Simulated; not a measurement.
# Ca2B2O8, r2SCAN: a self-consistent calculation at fixed positions

Program: an electronic-structure code (development build), plane waves with its own PAW datasets. The cell is a known structure type with other elements put in, at an estimated volume. It was generated, and needn't be a real material.

## Input

Lengths are in Å, energies in eV and positions fractional. Keys for the starting density, mixing and convergence are left out.

```yaml
crystal:
  lattice:
    - [0.0, 5.040255, 0.0]
    - [5.040255, 0.0, 0.0]
    - [2.520127, 2.520127, -5.466437]
  atoms:
    - { symbol: Ca, position: [0.875, 0.625, 0.75] }
    - { symbol: Ca, position: [0.125, 0.375, 0.25] }
    - { symbol: B, position: [0.375, 0.125, 0.75] }
    - { symbol: B, position: [0.625, 0.875, 0.25] }
    - { symbol: O, position: [0.70207, 0.36227, 0.57906] }
    - { symbol: O, position: [0.86227, 0.71887, 0.07906] }
    - { symbol: O, position: [0.21887, 0.05867, 0.57906] }
    - { symbol: O, position: [0.55867, 0.20207, 0.07906] }
    - { symbol: O, position: [0.29793, 0.63773, 0.42094] }
    - { symbol: O, position: [0.13773, 0.28113, 0.92094] }
    - { symbol: O, position: [0.78113, 0.94133, 0.42094] }
    - { symbol: O, position: [0.44133, 0.79793, 0.92094] }
kpoints:
  mp_grid: { grid: [4, 4, 4], shift: [0.0, 0.0, 0.5] }
magnetization:
  spin_polarized: false
scf:
  occupations: { method: fermi_dirac }
  lower_state_search: "off"
hamiltonian:
  pseudopotentials: { kind: paw }
  xc: r2scan
basis:
  ecutwfc: 500
```

## Result

- Free energy: -8497.4035 eV per cell, -708.1170 eV per atom (its zero depends on the PAW datasets)
- Energy extrapolated to zero smearing: -8497.1736 eV per cell
- Valence electrons: 74
- k-points at the start of the run: 12
- Spin: not polarised

Electrons near each atom are the smooth valence density's integral over a sphere (radii in Å: Ca 1.40, B 1.15, O 0.95). The spheres may overlap, only waves up to 11 Å⁻¹ are summed, and the values aren't ionic charges.

| Atom | Electrons |
|---|---|
| Ca 1 | 8.63 |
| Ca 2 | 8.63 |
| B 3 | 2.81 |
| B 4 | 2.81 |
| O 5 | 5.47 |
| O 6 | 5.47 |
| O 7 | 5.47 |
| O 8 | 5.47 |
| O 9 | 5.47 |
| O 10 | 5.47 |
| O 11 | 5.47 |
| O 12 | 5.47 |

Long-wave Fourier components of the smooth valence density, as its integral over the cell times exp(-iG·r), in electrons:

| h k l | d, Å | Re | Im |
|---|---|---|---|
| 0 1 1 | 4.577 | -3.80 | 0.00 |
| 1 0 1 | 4.577 | -3.80 | 0.00 |
| 0 1 0 | 4.577 | -3.80 | 0.00 |
| 1 0 0 | 4.577 | 3.80 | 0.00 |
| 1 1 2 | 2.986 | 13.8 | 0.00 |
| 1 1 0 | 2.986 | -13.8 | 0.00 |
| 1 -1 1 | 2.986 | 13.8 | 0.00 |
| 1 -1 -1 | 2.986 | -13.8 | 0.00 |
| 0 1 2 | 2.953 | 0.33 | 0.00 |
| 0 1 -1 | 2.953 | 0.33 | 0.00 |
| 1 0 2 | 2.953 | -0.33 | 0.00 |
| 1 0 -1 | 2.953 | 0.33 | 0.00 |
| 0 0 2 | 2.733 | 5.80 | 0.00 |
| 0 2 1 | 2.520 | -9.27 | 0.00 |

This state isn't known to be the ground state.
